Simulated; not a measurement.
# Si3U, PBE: a self-consistent calculation at fixed positions

Program: an electronic-structure code (development build), plane waves with its own PAW datasets. The cell is a known structure type with other elements put in, at an estimated volume. It was generated, and needn't be a real material.

## Input

Lengths are in Å, energies in eV and positions fractional. Keys for the starting density, mixing and convergence are left out.

```yaml
crystal:
  lattice:
    - [4.049058, 0.0, 0.0]
    - [0.0, 4.049058, 0.0]
    - [0.0, 0.0, 4.049058]
  atoms:
    - { symbol: Si, position: [0.0, 0.5, 0.5] }
    - { symbol: Si, position: [0.5, 0.0, 0.5] }
    - { symbol: Si, position: [0.5, 0.5, 0.0] }
    - { symbol: U, position: [0.0, 0.0, 0.0] }
kpoints:
  mp_grid: { grid: [5, 5, 5], shift: [0.0, 0.0, 0.0] }
magnetization:
  spin_polarized: false
scf:
  occupations: { method: fermi_dirac }
  lower_state_search: "off"
hamiltonian:
  pseudopotentials: { kind: paw }
  xc: pbe
basis:
  ecutwfc: 420
```

## Result

- Free energy: -15999.4866 eV per cell, -3999.8717 eV per atom (its zero depends on the PAW datasets)
- Energy extrapolated to zero smearing: -15999.4245 eV per cell
- Valence electrons: 26
- k-points at the start of the run: 10
- Spin: not polarised

Electrons near each atom are the smooth valence density's integral over a sphere (radii in Å: Si 1.40, U 1.40). The spheres may overlap, only waves up to 11 Å⁻¹ are summed, and the values aren't ionic charges.

| Atom | Electrons |
|---|---|
| Si 1 | 3.45 |
| Si 2 | 3.45 |
| Si 3 | 3.45 |
| U 4 | 11.16 |

Long-wave Fourier components of the smooth valence density, as the integral over the cell of the density times exp(-iG·r), in electrons:

| h k l | d, Å | Re | Im |
|---|---|---|---|
| 0 0 1 | 4.049 | 6.23 | 0.00 |
| 0 1 0 | 4.049 | 6.23 | 0.00 |
| 1 0 0 | 4.049 | 6.23 | 0.00 |
| 0 1 1 | 2.863 | 3.98 | 0.00 |
| 0 1 -1 | 2.863 | 3.98 | 0.00 |
| 1 0 1 | 2.863 | 3.98 | 0.00 |
| 1 0 -1 | 2.863 | 3.98 | 0.00 |
| 1 1 0 | 2.863 | 3.98 | 0.00 |
| 1 -1 0 | 2.863 | 3.98 | 0.00 |
| 1 1 1 | 2.338 | 4.14 | 0.00 |
| 1 1 -1 | 2.338 | 4.14 | 0.00 |
| 1 -1 1 | 2.338 | 4.14 | 0.00 |
| 1 -1 -1 | 2.338 | 4.14 | 0.00 |
| 0 0 2 | 2.025 | 2.12 | 0.00 |

This state isn't known to be the ground state.
